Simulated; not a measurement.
# RhCe2In8, a composed functional: a self-consistent calculation at fixed positions

Program: an electronic-structure code (development build), plane waves with its own PAW datasets. The cell is strained, with displaced atoms. It was generated, and needn't be a real material.

## Input

Lengths are in Å, energies in eV and positions fractional. Keys for the starting density, mixing and convergence are left out.

```yaml
crystal:
  lattice:
    - [4.653952, -0.033738, -0.001526]
    - [-0.033738, 4.676764, 0.033397]
    - [-0.004004, 0.087638, 12.282001]
  atoms:
    - { symbol: Rh, position: [0.996222, 0.01146, 0.00513] }
    - { symbol: Ce, position: [0.995698, 0.007164, 0.297535] }
    - { symbol: Ce, position: [0.94811, 0.020576, 0.690464] }
    - { symbol: In, position: [0.443679, 0.043445, 0.481044] }
    - { symbol: In, position: [0.969203, 0.484813, 0.512862] }
    - { symbol: In, position: [0.518668, 0.93441, 0.116908] }
    - { symbol: In, position: [0.954698, 0.500691, 0.138182] }
    - { symbol: In, position: [0.563422, 0.959138, 0.873192] }
    - { symbol: In, position: [0.943087, 0.47511, 0.880892] }
    - { symbol: In, position: [0.469435, 0.493122, 0.291339] }
    - { symbol: In, position: [0.53925, 0.568771, 0.713207] }
kpoints:
  mp_grid: { grid: [4, 4, 2], shift: [0.0, 0.5, 0.0] }
magnetization:
  spin_polarized: false
scf:
  occupations: { method: fermi_dirac }
  lower_state_search: "off"
hamiltonian:
  pseudopotentials: { kind: paw }
  xc:
    exchange: { pbe: { weight: 1.0, kappa: 0.663, mu: 0.2704 } }
    correlation: pbesol
basis:
  ecutwfc: 420
```

## Result

- Free energy: -64855.5807 eV per cell, -5895.9619 eV per atom (its zero depends on the PAW datasets)
- Energy extrapolated to zero smearing: -64855.3427 eV per cell
- Valence electrons: 145
- k-points at the start of the run: 16
- Spin: not polarised

Electrons near each atom are the smooth valence density's integral over a sphere (radii in Å: Rh 1.40, Ce 1.40, In 1.40). The spheres may overlap, only waves up to 11 Å⁻¹ are summed, and the values aren't ionic charges.

| Atom | Electrons |
|---|---|
| Rh 1 | 16.31 |
| Ce 2 | 9.44 |
| Ce 3 | 9.47 |
| In 4 | 11.49 |
| In 5 | 11.49 |
| In 6 | 11.62 |
| In 7 | 11.63 |
| In 8 | 11.69 |
| In 9 | 11.60 |
| In 10 | 11.58 |
| In 11 | 11.65 |

Long-wave Fourier components of the smooth valence density, as its integral over the cell times exp(-iG·r), in electrons:

| h k l | d, Å | Re | Im |
|---|---|---|---|
| 0 0 1 | 12.281 | 13.4 | -1.68 |
| 0 0 2 | 6.141 | 2.65 | -0.52 |
| 0 1 0 | 4.676 | 8.90 | 2.79 |
| 1 0 0 | 4.654 | 9.73 | 13.5 |
| 0 1 1 | 4.391 | 11.3 | 5.57 |
| 1 0 -1 | 4.352 | 21.3 | 8.52 |
| 1 0 1 | 4.351 | 3.49 | 8.61 |
| 0 1 -1 | 4.349 | 15.7 | 5.83 |
| 0 0 3 | 4.094 | -7.05 | -0.14 |
| 0 1 2 | 3.746 | 23.5 | -4.45 |
| 1 0 -2 | 3.710 | 16.4 | 1.43 |
| 1 0 2 | 3.708 | 18.5 | -8.00 |
| 0 1 -2 | 3.695 | 14.3 | -7.70 |
| 1 -1 0 | 3.323 | -6.57 | 6.21 |

This state isn't known to be the ground state.
